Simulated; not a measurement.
# NClCa2, r2SCAN: a self-consistent calculation at fixed positions

Program: an electronic-structure code (development build), plane waves with its own PAW datasets. The cell is a known structure type with other elements put in, at an estimated volume. It was generated, and needn't be a real material.

## Input

Lengths are in Å, energies in eV and positions fractional. Keys for the starting density, mixing and convergence are left out.

```yaml
crystal:
  lattice:
    - [1.860579, 3.222612, 0.0]
    - [-1.860579, 3.222612, 0.0]
    - [0.0, -2.148408, 6.665952]
  atoms:
    - { symbol: "N", position: [0.5, 0.5, 0.5] }
    - { symbol: Cl, position: [0.0, 0.0, 0.0] }
    - { symbol: Ca, position: [0.2308, 0.2308, 0.6924] }
    - { symbol: Ca, position: [0.7692, 0.7692, 0.3076] }
kpoints:
  mp_grid: { grid: [6, 6, 3], shift: [0.0, 0.0, 0.0] }
magnetization:
  spin_polarized: false
scf:
  occupations: { method: tetrahedron }
  lower_state_search: "off"
hamiltonian:
  pseudopotentials: { kind: paw }
  xc: r2scan
basis:
  ecutwfc: 500
```

## Result

- Free energy: -5118.8958 eV per cell, -1279.7239 eV per atom (its zero depends on the PAW datasets)
- Valence electrons: 32
- k-points at the start of the run: 34
- Spin: not polarised

Electrons near each atom are the smooth valence density's integral over a sphere (radii in Å: N 1.02, Cl 1.28, Ca 1.40). The spheres may overlap, only waves up to 11 Å⁻¹ are summed, and the values aren't ionic charges.

| Atom | Electrons |
|---|---|
| N 1 | 4.72 |
| Cl 2 | 6.28 |
| Ca 3 | 8.51 |
| Ca 4 | 8.51 |

Long-wave Fourier components of the smooth valence density, as its integral over the cell times exp(-iG·r), in electrons:

| h k l | d, Å | Re | Im |
|---|---|---|---|
| 0 0 1 | 6.666 | -4.93 | 0.00 |
| 0 0 2 | 3.333 | -1.16 | 0.00 |
| 0 1 0 | 3.182 | 1.44 | 0.00 |
| 1 1 -1 | 3.182 | 1.44 | 0.00 |
| 1 0 0 | 3.182 | 1.44 | 0.00 |
| 0 1 -1 | 3.067 | -3.84 | 0.00 |
| 1 0 -1 | 3.067 | -3.84 | 0.00 |
| 1 1 0 | 3.067 | -3.84 | 0.00 |
| 0 1 1 | 2.709 | 15.4 | 0.00 |
| 1 1 -2 | 2.709 | 15.4 | 0.00 |
| 1 0 1 | 2.709 | 15.4 | 0.00 |
| 1 1 1 | 2.509 | 5.13 | 0.00 |
| 0 1 -2 | 2.509 | 5.13 | 0.00 |
| 1 0 -2 | 2.509 | 5.13 | 0.00 |

This state isn't known to be the ground state.
